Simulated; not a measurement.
# Ta2O5, PBE: a self-consistent calculation at fixed positions

Program: an electronic-structure code (development build), plane waves with its own PAW datasets. The cell is strained, with displaced atoms. It was generated, and needn't be a real material.

## Input

Lengths are in Å, energies in eV and positions fractional. Keys for the starting density, mixing and convergence are left out.

```yaml
crystal:
  lattice:
    - [2.5494006, 2.36672482, 0.05770205]
    - [2.54971377, -2.36707306, -0.02945324]
    - [1.75404261, -0.10325501, -5.56224194]
  atoms:
    - { symbol: Ta, position: [0.21718114, 0.21919912, 0.73261508] }
    - { symbol: Ta, position: [0.78284319, 0.77958023, 0.26680943] }
    - { symbol: O, position: [0.34597059, 0.02517142, 0.06769739] }
    - { symbol: O, position: [0.97389926, 0.64511378, 0.93623696] }
    - { symbol: O, position: [0.77054292, 0.4005428, 0.68246374] }
    - { symbol: O, position: [0.58729556, 0.23261339, 0.32206352] }
    - { symbol: O, position: [0.20286129, 0.7981158, 0.50553556] }
kpoints:
  mp_grid: { grid: [5, 5, 3], shift: [0.0, 0.0, 0.5] }
magnetization:
  spin_polarized: false
scf:
  occupations: { method: fermi_dirac }
  lower_state_search: "off"
hamiltonian:
  pseudopotentials: { kind: paw }
  xc: pbe
basis:
  ecutwfc: 420
```

## Result

- Free energy: -22702.1145 eV per cell, -3243.1592 eV per atom (its zero depends on the PAW datasets)
- Energy extrapolated to zero smearing: -22702.1118 eV per cell
- Valence electrons: 56
- k-points at the start of the run: 38
- Spin: not polarised

Electrons near each atom are the smooth valence density's integral over a sphere (radii in Å: Ta 1.40, O 0.95). The spheres may overlap, only waves up to 11 Å⁻¹ are summed, and the values aren't ionic charges.

| Atom | Electrons |
|---|---|
| Ta 1 | 12.23 |
| Ta 2 | 11.97 |
| O 3 | 5.79 |
| O 4 | 5.77 |
| O 5 | 6.06 |
| O 6 | 5.99 |
| O 7 | 5.82 |

Long-wave Fourier components of the smooth valence density, as its integral over the cell times exp(-iG·r), in electrons:

| h k l | d, Å | Re | Im |
|---|---|---|---|
| 0 0 1 | 5.569 | -2.16 | 0.14 |
| 1 0 0 | 3.413 | 2.93 | -0.51 |
| 0 1 0 | 3.376 | 2.58 | 0.06 |
| 0 1 1 | 3.237 | 11.2 | -5.39 |
| 1 0 1 | 3.176 | 11.2 | 5.77 |
| 0 0 2 | 2.784 | -6.87 | -0.34 |
| 1 0 -1 | 2.701 | -6.22 | -7.62 |
| 0 1 -1 | 2.630 | -6.52 | 7.37 |
| 1 1 1 | 2.522 | -1.58 | 0.10 |
| 0 1 2 | 2.443 | -1.26 | 7.50 |
| 1 1 0 | 2.436 | -7.12 | -0.13 |
| 1 0 2 | 2.378 | -1.86 | -7.78 |
| 1 -1 0 | 2.366 | -1.90 | -14.5 |
| 1 -1 -1 | 2.207 | 1.38 | -1.16 |

This state isn't known to be the ground state.
